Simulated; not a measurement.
# OsN6K, PBE: a self-consistent calculation at fixed positions

Program: an electronic-structure code (development build), plane waves with its own PAW datasets. The cell is a known structure type with other elements put in, then strained and with its atoms displaced. It was generated, and needn't be a real material.

## Input

Lengths are in Å, energies in eV and positions fractional. Keys for the starting density, mixing and convergence are left out.

```yaml
crystal:
  lattice:
    - [4.637608, -0.053372, -0.106757]
    - [-0.632594, 4.707607, 0.004032]
    - [-0.676911, -0.674023, 4.567219]
  atoms:
    - { symbol: Os, position: [0.981234, 0.982962, 0.010022] }
    - { symbol: "N", position: [0.687294, 0.753587, 0.102948] }
    - { symbol: "N", position: [0.102708, 0.729452, 0.786303] }
    - { symbol: "N", position: [0.75917, 0.086719, 0.701492] }
    - { symbol: "N", position: [0.289412, 0.251383, 0.920097] }
    - { symbol: "N", position: [0.873158, 0.289581, 0.26463] }
    - { symbol: "N", position: [0.230276, 0.892488, 0.254915] }
    - { symbol: K, position: [0.485329, 0.477871, 0.496156] }
kpoints:
  mp_grid: { grid: [4, 4, 4], shift: [0.5, 0.0, 0.0] }
magnetization:
  spin_polarized: false
scf:
  occupations: { method: fermi_dirac }
  lower_state_search: "off"
hamiltonian:
  pseudopotentials: { kind: paw }
  xc: pbe
basis:
  ecutwfc: 420
```

## Result

- Free energy: -15204.8900 eV per cell, -1900.6113 eV per atom (its zero depends on the PAW datasets)
- Energy extrapolated to zero smearing: -15204.7766 eV per cell
- Valence electrons: 55
- k-points at the start of the run: 32
- Spin: not polarised

Electrons near each atom are the smooth valence density's integral over a sphere (radii in Å: Os 1.40, N 1.02, K 1.40). The spheres may overlap, only waves up to 11 Å⁻¹ are summed, and the values aren't ionic charges.

| Atom | Electrons |
|---|---|
| Os 1 | 17.70 |
| N 2 | 4.72 |
| N 3 | 4.80 |
| N 4 | 4.67 |
| N 5 | 4.50 |
| N 6 | 4.49 |
| N 7 | 5.05 |
| K 8 | 8.01 |

Long-wave Fourier components of the smooth valence density, as its integral over the cell times exp(-iG·r), in electrons:

| h k l | d, Å | Re | Im |
|---|---|---|---|
| 0 1 0 | 4.646 | 10.6 | 0.90 |
| 0 0 1 | 4.549 | 11.3 | -1.72 |
| 1 0 0 | 4.509 | 9.44 | 1.10 |
| 1 0 -1 | 3.552 | 12.9 | -0.35 |
| 1 -1 0 | 3.549 | 13.5 | -0.20 |
| 0 1 -1 | 3.527 | 13.7 | 3.27 |
| 0 1 1 | 3.030 | 14.0 | 2.89 |
| 1 1 0 | 2.994 | 14.9 | 3.27 |
| 1 0 1 | 2.939 | 13.5 | -0.36 |
| 1 -1 -1 | 2.843 | 9.35 | -0.60 |
| 1 1 -1 | 2.801 | 8.96 | 1.71 |
| 1 -1 1 | 2.755 | 8.09 | -0.87 |
| 0 2 0 | 2.323 | 2.15 | 3.43 |
| 1 1 1 | 2.280 | -10.1 | -0.20 |

This state isn't known to be the ground state.
